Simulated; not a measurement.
# B3C2Y, r2SCAN: a self-consistent calculation at fixed positions

Program: an electronic-structure code (development build), plane waves with its own PAW datasets. The cell is a crystal's, with a point defect. It was generated, and needn't be a real material.

## Input

Lengths are in Å, energies in eV and positions fractional. Keys for the starting density, mixing and convergence are left out.

```yaml
crystal:
  lattice:
    - [3.396565, 0.024595, 5.9e-05]
    - [1.64857, -6.820706, 0.030196]
    - [-6.3e-05, 0.015915, -3.634644]
  atoms:
    - { symbol: B, position: [0.004453, 0.996361, 0.004849] }
    - { symbol: C, position: [0.096033, 0.787514, 0.004707] }
    - { symbol: C, position: [0.90021, 0.208626, 0.005107] }
    - { symbol: B, position: [0.22237, 0.569803, 0.010209] }
    - { symbol: B, position: [0.777617, 0.432228, 0.002308] }
    - { symbol: "Y", position: [0.640582, 0.72218, 0.514216] }
kpoints:
  mp_grid: { grid: [5, 3, 5], shift: [0.5, 0.0, 0.5] }
magnetization:
  spin_polarized: false
scf:
  occupations: { method: fermi_dirac }
  lower_state_search: "off"
hamiltonian:
  pseudopotentials: { kind: paw }
  xc: r2scan
total_charge: -1
basis:
  ecutwfc: 500
```

## Result

- Free energy: -4825.1607 eV per cell, -804.1934 eV per atom (its zero depends on the PAW datasets)
- Energy extrapolated to zero smearing: -4825.1247 eV per cell
- Valence electrons: 29
- k-points at the start of the run: 38
- Spin: not polarised

Electrons near each atom are the smooth valence density's integral over a sphere (radii in Å: B 1.15, C 1.06, Y 1.40). The spheres may overlap, only waves up to 11 Å⁻¹ are summed, and the values aren't ionic charges.

| Atom | Electrons |
|---|---|
| B 1 | 3.71 |
| C 2 | 4.43 |
| C 3 | 3.99 |
| B 4 | 3.34 |
| B 5 | 3.16 |
| Y 6 | 9.14 |

Long-wave Fourier components of the smooth valence density, as its integral over the cell times exp(-iG·r), in electrons:

| h k l | d, Å | Re | Im |
|---|---|---|---|
| 0 1 0 | 6.832 | -2.01 | 9.10 |
| 0 0 1 | 3.635 | 4.66 | 0.20 |
| 0 2 0 | 3.416 | -6.77 | -2.24 |
| 1 0 0 | 3.307 | 2.73 | 4.42 |
| 1 1 0 | 3.285 | 2.57 | -4.20 |
| 0 1 -1 | 3.220 | 1.52 | -5.29 |
| 0 1 1 | 3.197 | 0.58 | -5.38 |
| 1 -1 0 | 2.742 | 2.46 | 2.14 |
| 1 2 0 | 2.704 | 1.85 | -2.28 |
| 0 2 -1 | 2.500 | 2.77 | 1.72 |
| 0 2 1 | 2.478 | 2.89 | 1.05 |
| 1 0 1 | 2.449 | 6.44 | -3.48 |
| 1 0 -1 | 2.444 | 7.06 | -2.75 |
| 1 1 -1 | 2.440 | 6.42 | 3.50 |

This state isn't known to be the ground state.
